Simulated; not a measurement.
# Ru2N2, LDA with spin-orbit coupling: a self-consistent calculation at fixed positions

Program: an electronic-structure code (development build), plane waves with its own PAW datasets. The cell is a known structure type with other elements put in, at an estimated volume. It was generated, and needn't be a real material.

## Input

Lengths are in Å, energies in eV and positions fractional. Keys for the starting density, mixing and convergence are left out.

```yaml
crystal:
  lattice:
    - [1.457297, 2.524124, 0.0]
    - [-2.914606, 0.0, 0.0]
    - [0.0, 0.0, 7.753536]
  atoms:
    - { symbol: Ru, position: [0.66667, 0.33334, 0.25], spin: 2, spin_axis: [0.0, 0.0, 1.0] }
    - { symbol: Ru, position: [0.33333, 0.66667, 0.75], spin: 2, spin_axis: [0.0, 0.0, 1.0] }
    - { symbol: "N", position: [0.66667, 0.33334, 0.75] }
    - { symbol: "N", position: [0.33333, 0.66667, 0.25] }
kpoints:
  mp_grid: { grid: [7, 7, 3], shift: [0.0, 0.0, 0.0] }
magnetization:
  noncollinear: true
  spin_orbit: true
scf:
  occupations: { method: fermi_dirac }
hamiltonian:
  pseudopotentials: { kind: paw_fr }
  xc: lda
basis:
  ecutwfc: 420
```

## Result

- Free energy: -12261.0036 eV per cell, -3065.2509 eV per atom (its zero depends on the PAW datasets)
- Energy extrapolated to zero smearing: -12260.9668 eV per cell
- Valence electrons: 42
- k-points at the start of the run: 16
- Spin: spinor wavefunctions, with every site's spin moment under 0.01 μB

Electrons near each atom are the smooth valence density's integral over a sphere (radii in Å: Ru 1.40, N 1.02). The spheres may overlap, only waves up to 11 Å⁻¹ are summed, and the values aren't ionic charges.

| Atom | Electrons |
|---|---|
| Ru 1 | 17.22 |
| Ru 2 | 17.22 |
| N 3 | 5.98 |
| N 4 | 5.98 |

Long-wave Fourier components of the smooth valence density, as its integral over the cell times exp(-iG·r), in electrons:

| h k l | d, Å | Re | Im |
|---|---|---|---|
| 0 0 2 | 3.877 | -30.7 | 0.00 |
| 0 1 0 | 2.524 | -11.1 | 0.00 |
| 1 0 0 | 2.524 | -11.1 | 0.00 |
| 1 -1 0 | 2.524 | -11.1 | 0.00 |
| 1 0 1 | 2.400 | 8.52 | 0.00 |
| 1 0 -1 | 2.400 | -8.52 | 0.00 |
| 0 1 1 | 2.400 | -8.52 | 0.00 |
| 0 1 -1 | 2.400 | 8.52 | 0.00 |
| 1 -1 1 | 2.400 | -8.52 | 0.00 |
| 1 -1 -1 | 2.400 | 8.52 | 0.00 |
| 1 0 2 | 2.115 | 8.73 | 0.00 |
| 1 0 -2 | 2.115 | 8.73 | 0.00 |
| 0 1 2 | 2.115 | 8.73 | 0.00 |
| 0 1 -2 | 2.115 | 8.73 | 0.00 |

This state isn't known to be the ground state.
